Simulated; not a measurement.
# Se4Ca4, PBE: a self-consistent calculation at fixed positions

Program: an electronic-structure code (development build), plane waves with its own PAW datasets. The cell is disordered. It was generated, and needn't be a real material.

## Input

Lengths are in Å, energies in eV and positions fractional. Keys for the starting density, mixing and convergence are left out.

```yaml
crystal:
  lattice:
    - [5.265902, -0.428914, 0.866002]
    - [1.264205, 6.659396, -0.63518]
    - [0.077795, -0.997786, 5.972533]
  atoms:
    - { symbol: Se, position: [0.254624, 0.115842, 0.961924] }
    - { symbol: Se, position: [0.075778, 0.857522, 0.67137] }
    - { symbol: Se, position: [0.90068, 0.596684, 0.854096] }
    - { symbol: Se, position: [0.505775, 0.754858, 0.759737] }
    - { symbol: Ca, position: [0.362184, 0.357092, 0.536277] }
    - { symbol: Ca, position: [0.244819, 0.623381, 0.17535] }
    - { symbol: Ca, position: [0.730066, 0.250071, 0.974989] }
    - { symbol: Ca, position: [0.916948, 0.084786, 0.381797] }
kpoints:
  mp_grid: { grid: [4, 3, 3], shift: [0.5, 0.0, 0.5] }
magnetization:
  spin_polarized: false
scf:
  occupations: { method: fermi_dirac }
  lower_state_search: "off"
hamiltonian:
  pseudopotentials: { kind: paw }
  xc: pbe
basis:
  ecutwfc: 420
```

## Result

- Free energy: -29145.7414 eV per cell, -3643.2177 eV per atom (its zero depends on the PAW datasets)
- Energy extrapolated to zero smearing: -29145.6656 eV per cell
- Valence electrons: 104
- k-points at the start of the run: 18
- Spin: not polarised

Electrons near each atom are the smooth valence density's integral over a sphere (radii in Å: Se 1.40, Ca 1.40). The spheres may overlap, only waves up to 11 Å⁻¹ are summed, and the values aren't ionic charges.

| Atom | Electrons |
|---|---|
| Se 1 | 15.16 |
| Se 2 | 15.25 |
| Se 3 | 15.17 |
| Se 4 | 15.12 |
| Ca 5 | 8.49 |
| Ca 6 | 8.46 |
| Ca 7 | 8.61 |
| Ca 8 | 8.52 |

Long-wave Fourier components of the smooth valence density, as its integral over the cell times exp(-iG·r), in electrons:

| h k l | d, Å | Re | Im |
|---|---|---|---|
| 0 1 0 | 6.523 | 4.38 | 11.0 |
| 0 0 1 | 5.725 | 14.4 | 31.7 |
| 1 0 0 | 5.207 | 10.3 | -13.7 |
| 0 1 -1 | 5.039 | 18.9 | -5.68 |
| 1 1 0 | 4.386 | 6.78 | -4.44 |
| 1 0 1 | 4.346 | -3.06 | 1.20 |
| 0 1 1 | 3.817 | -23.9 | -3.99 |
| 1 -1 0 | 3.813 | 4.85 | -11.8 |
| 1 -1 1 | 3.774 | 4.35 | -9.08 |
| 1 0 -1 | 3.495 | 0.86 | 0.72 |
| 1 1 -1 | 3.485 | -28.2 | -4.81 |
| 1 1 1 | 3.478 | -3.62 | -24.4 |
| 0 2 0 | 3.261 | -13.0 | -15.7 |
| 0 2 -1 | 3.240 | 6.80 | -14.2 |

This state isn't known to be the ground state.
